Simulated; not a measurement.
# VF6Cs2Bi, r2SCAN: a self-consistent calculation at fixed positions

Program: an electronic-structure code (development build), plane waves with its own PAW datasets. The cell is a slab in vacuum. It was generated, and needn't be a real material.

## Input

Lengths are in Å, energies in eV and positions fractional. Keys for the starting density, mixing and convergence are left out.

```yaml
crystal:
  lattice:
    - [6.513233, 0.0, 0.0]
    - [3.24084, -5.709199, 0.0]
    - [0.0, 0.0, 12.900697]
  atoms:
    - { symbol: V, position: [0.243597, 0.213716, 0.259337] }
    - { symbol: F, position: [0.331693, 0.371023, 0.167098] }
    - { symbol: F, position: [0.491454, 0.08395, 0.342742] }
    - { symbol: F, position: [0.072404, 0.076922, 0.336641] }
    - { symbol: F, position: [0.919921, 0.330001, 0.160661] }
    - { symbol: F, position: [0.071268, 0.484753, 0.33058] }
    - { symbol: F, position: [0.360745, 0.911557, 0.17508] }
    - { symbol: Cs, position: [0.555211, 0.561212, 0.3654] }
    - { symbol: Cs, position: [0.868029, 0.871833, 0.151541] }
    - { symbol: Bi, position: [0.546663, 0.546144, 0.042975] }
kpoints:
  mp_grid: { grid: [3, 3, 1], shift: [0.0, 0.5, 0.0] }
magnetization:
  spin_polarized: true
scf:
  occupations: { method: gaussian, width: 0.0148 }
hamiltonian:
  pseudopotentials: { kind: paw }
  xc: r2scan
basis:
  ecutwfc: 500
```

## Result

- Free energy: -31566.2557 eV per cell, -3156.6256 eV per atom (its zero depends on the PAW datasets)
- Energy extrapolated to zero smearing: -31566.2557 eV per cell
- Valence electrons: 88
- k-points at the start of the run: 5
- Spin: collinear
- Total spin moment of the cell: about 4.0 μB

Electrons near each atom are the smooth valence density's integral over a sphere (radii in Å: V 1.40, F 0.96, Cs 1.40, Bi 1.40). The spheres may overlap, only waves up to 11 Å⁻¹ are summed, and the values aren't ionic charges. The spin moments are the program's own, from other spheres that don't overlap.

| Atom | Electrons | Spin moment, μB |
|---|---|---|
| V 1 | 13.21 | 1.11 |
| F 2 | 6.74 | 0.03 |
| F 3 | 6.76 | 0.02 |
| F 4 | 6.70 | 0.00 |
| F 5 | 6.67 | 0.03 |
| F 6 | 6.75 | 0.01 |
| F 7 | 6.70 | 0.03 |
| Cs 8 | 6.67 | 0.00 |
| Cs 9 | 6.68 | 0.02 |
| Bi 10 | 12.63 | 0.60 |

Long-wave Fourier components of the smooth valence density, as its integral over the cell times exp(-iG·r), in electrons:

| h k l | d, Å | Re | Im |
|---|---|---|---|
| 0 0 1 | 12.901 | 12.0 | -65.4 |
| 0 0 2 | 6.450 | -23.0 | -4.24 |
| 0 1 0 | 5.709 | -7.66 | -14.6 |
| 1 0 0 | 5.664 | -8.98 | -14.5 |
| 1 1 0 | 5.651 | -7.21 | -14.6 |
| 0 1 1 | 5.221 | -25.5 | 3.60 |
| 0 1 -1 | 5.221 | 6.72 | 5.76 |
| 1 0 1 | 5.186 | -24.3 | 4.98 |
| 1 0 -1 | 5.186 | 8.99 | 4.50 |
| 1 1 1 | 5.176 | 0.91 | 10.6 |
| 1 1 -1 | 5.176 | 18.4 | -17.4 |
| 0 0 3 | 4.300 | 8.40 | -3.24 |
| 0 1 2 | 4.275 | -8.49 | 20.6 |
| 0 1 -2 | 4.275 | -16.5 | 12.0 |

This state isn't known to be the ground state.
